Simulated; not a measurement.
# Rh2Pt6, PBEsol: a self-consistent calculation at fixed positions

Program: an electronic-structure code (development build), plane waves with its own PAW datasets. The cell is a known structure type with other elements put in, at an estimated volume. It was generated, and needn't be a real material.

## Input

Lengths are in Å, energies in eV and positions fractional. Keys for the starting density, mixing and convergence are left out.

```yaml
crystal:
  lattice:
    - [3.92904803, 0.0, 3.92904803]
    - [0.0, 3.92904803, 0.0]
    - [3.92904803, 0.0, -3.92904803]
  atoms:
    - { symbol: Rh, position: [0.0, 0.0, 0.0], spin: 1, spin_axis: [-0.77333, -0.62079, 0.12875] }
    - { symbol: Rh, position: [0.5, 0.0, 0.5], spin: 1, spin_axis: [0.39909, 0.17397, 0.90026] }
    - { symbol: Pt, position: [0.25, 0.5, 0.75] }
    - { symbol: Pt, position: [0.75, 0.5, 0.25] }
    - { symbol: Pt, position: [0.0, 0.0, 0.5] }
    - { symbol: Pt, position: [0.5, 0.0, 0.0] }
    - { symbol: Pt, position: [0.25, 0.5, 0.25] }
    - { symbol: Pt, position: [0.75, 0.5, 0.75] }
kpoints:
  mp_grid: { grid: [3, 5, 3], shift: [0.5, 0.5, 0.5] }
magnetization:
  noncollinear: true
  spin_orbit: false
scf:
  occupations: { method: fermi_dirac }
hamiltonian:
  pseudopotentials: { kind: paw }
  xc: pbesol
basis:
  ecutwfc: 420
```

## Result

- Free energy: -86980.4136 eV per cell, -10872.5517 eV per atom (its zero depends on the PAW datasets)
- Energy extrapolated to zero smearing: -86980.1532 eV per cell
- Valence electrons: 142
- k-points at the start of the run: 9
- Spin: spinor wavefunctions, with every site's spin moment under 0.01 μB

Electrons near each atom are the smooth valence density's integral over a sphere (radii in Å: Rh 1.40, Pt 1.40). The spheres may overlap, only waves up to 11 Å⁻¹ are summed, and the values aren't ionic charges.

| Atom | Electrons |
|---|---|
| Rh 1 | 16.26 |
| Rh 2 | 16.26 |
| Pt 3 | 17.04 |
| Pt 4 | 17.04 |
| Pt 5 | 17.04 |
| Pt 6 | 17.04 |
| Pt 7 | 17.04 |
| Pt 8 | 17.04 |

Long-wave Fourier components of the smooth valence density, as its integral over the cell times exp(-iG·r), in electrons:

| h k l | d, Å | Re | Im |
|---|---|---|---|
| 0 1 0 | 3.929 | -0.85 | 0.00 |
| 1 0 1 | 3.929 | -0.83 | 0.00 |
| 1 0 -1 | 3.929 | -0.83 | 0.00 |
| 0 0 2 | 2.778 | -0.14 | 0.00 |
| 1 1 1 | 2.778 | -0.14 | 0.00 |
| 1 1 -1 | 2.778 | -0.14 | 0.00 |
| 1 -1 1 | 2.778 | -0.14 | 0.00 |
| 1 -1 -1 | 2.778 | -0.14 | 0.00 |
| 2 0 0 | 2.778 | -0.14 | 0.00 |
| 0 1 2 | 2.268 | 62.4 | 0.00 |
| 0 1 -2 | 2.268 | 62.4 | 0.00 |
| 2 1 0 | 2.268 | 62.4 | 0.00 |
| 2 -1 0 | 2.268 | 62.4 | 0.00 |
| 0 2 0 | 1.964 | 49.8 | 0.00 |

This state isn't known to be the ground state.
